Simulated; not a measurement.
# F6NaBiCs2, PBE0: a self-consistent calculation at fixed positions

Program: an electronic-structure code (development build), plane waves with its own PAW datasets. The cell is strained, with displaced atoms. It was generated, and needn't be a real material.

## Input

Lengths are in Å, energies in eV and positions fractional. Keys for the starting density, mixing and convergence are left out.

```yaml
crystal:
  lattice:
    - [-0.035235, 4.575064, 4.543381]
    - [4.541731, 0.023416, 4.48473]
    - [4.500322, 4.475005, 0.064824]
  atoms:
    - { symbol: F, position: [0.740186, 0.23994, 0.242934] }
    - { symbol: F, position: [0.253064, 0.745445, 0.261722] }
    - { symbol: F, position: [0.218676, 0.751941, 0.755859] }
    - { symbol: F, position: [0.759165, 0.252062, 0.754239] }
    - { symbol: F, position: [0.249785, 0.216797, 0.745267] }
    - { symbol: F, position: [0.77083, 0.776211, 0.215066] }
    - { symbol: Na, position: [0.495141, 0.486123, 0.516683] }
    - { symbol: Bi, position: [0.005749, 0.01102, 0.980279] }
    - { symbol: Cs, position: [0.235234, 0.252969, 0.273404] }
    - { symbol: Cs, position: [0.741123, 0.744623, 0.745657] }
kpoints:
  mp_grid: { grid: [2, 2, 2], shift: [0, 0, 0] }
magnetization:
  spin_polarized: false
scf:
  occupations: { method: cold, width: 0.0273 }
hamiltonian:
  pseudopotentials: { kind: paw }
  xc: pbe0
basis:
  ecutwfc: 420
```

## Result

The hybrid ran on the mesh above. Its free energy and density were then corrected to a 4×4×4 mesh, by adding the change that a PBE run showed between the two meshes.

- Free energy: -30091.7554 eV per cell, -3009.1755 eV per atom (its zero depends on the PAW datasets)
- Valence electrons: 84
- k-points at the start of the run: 8
- Spin: not polarised

Electrons near each atom are the smooth valence density's integral over a sphere (radii in Å: F 0.96, Na 1.40, Bi 1.40, Cs 1.40). The spheres may overlap, only waves up to 11 Å⁻¹ are summed, and the values aren't ionic charges.

| Atom | Electrons |
|---|---|
| F 1 | 6.74 |
| F 2 | 6.73 |
| F 3 | 6.75 |
| F 4 | 6.76 |
| F 5 | 6.80 |
| F 6 | 6.77 |
| Na 7 | 8.37 |
| Bi 8 | 12.89 |
| Cs 9 | 6.71 |
| Cs 10 | 6.70 |

Long-wave Fourier components of the smooth valence density, as its integral over the cell times exp(-iG·r), in electrons:

| h k l | d, Å | Re | Im |
|---|---|---|---|
| 1 0 0 | 5.283 | 5.88 | -0.63 |
| 1 1 1 | 5.229 | 7.17 | 0.25 |
| 0 1 0 | 5.192 | 5.95 | -1.30 |
| 0 0 1 | 5.129 | 3.93 | 2.32 |
| 0 1 1 | 4.538 | 20.4 | 1.95 |
| 1 0 1 | 4.512 | 20.3 | 3.84 |
| 1 1 0 | 4.480 | 20.7 | 1.04 |
| 1 -1 0 | 3.227 | 10.6 | -1.32 |
| 2 1 1 | 3.224 | 10.4 | 5.26 |
| 1 2 1 | 3.191 | 11.3 | -3.61 |
| 1 0 -1 | 3.186 | 10.6 | 1.34 |
| 1 1 2 | 3.173 | 10.1 | 2.28 |
| 0 1 -1 | 3.136 | 10.4 | 0.90 |
| 2 0 1 | 2.753 | 2.22 | 0.93 |

This state isn't known to be the ground state.
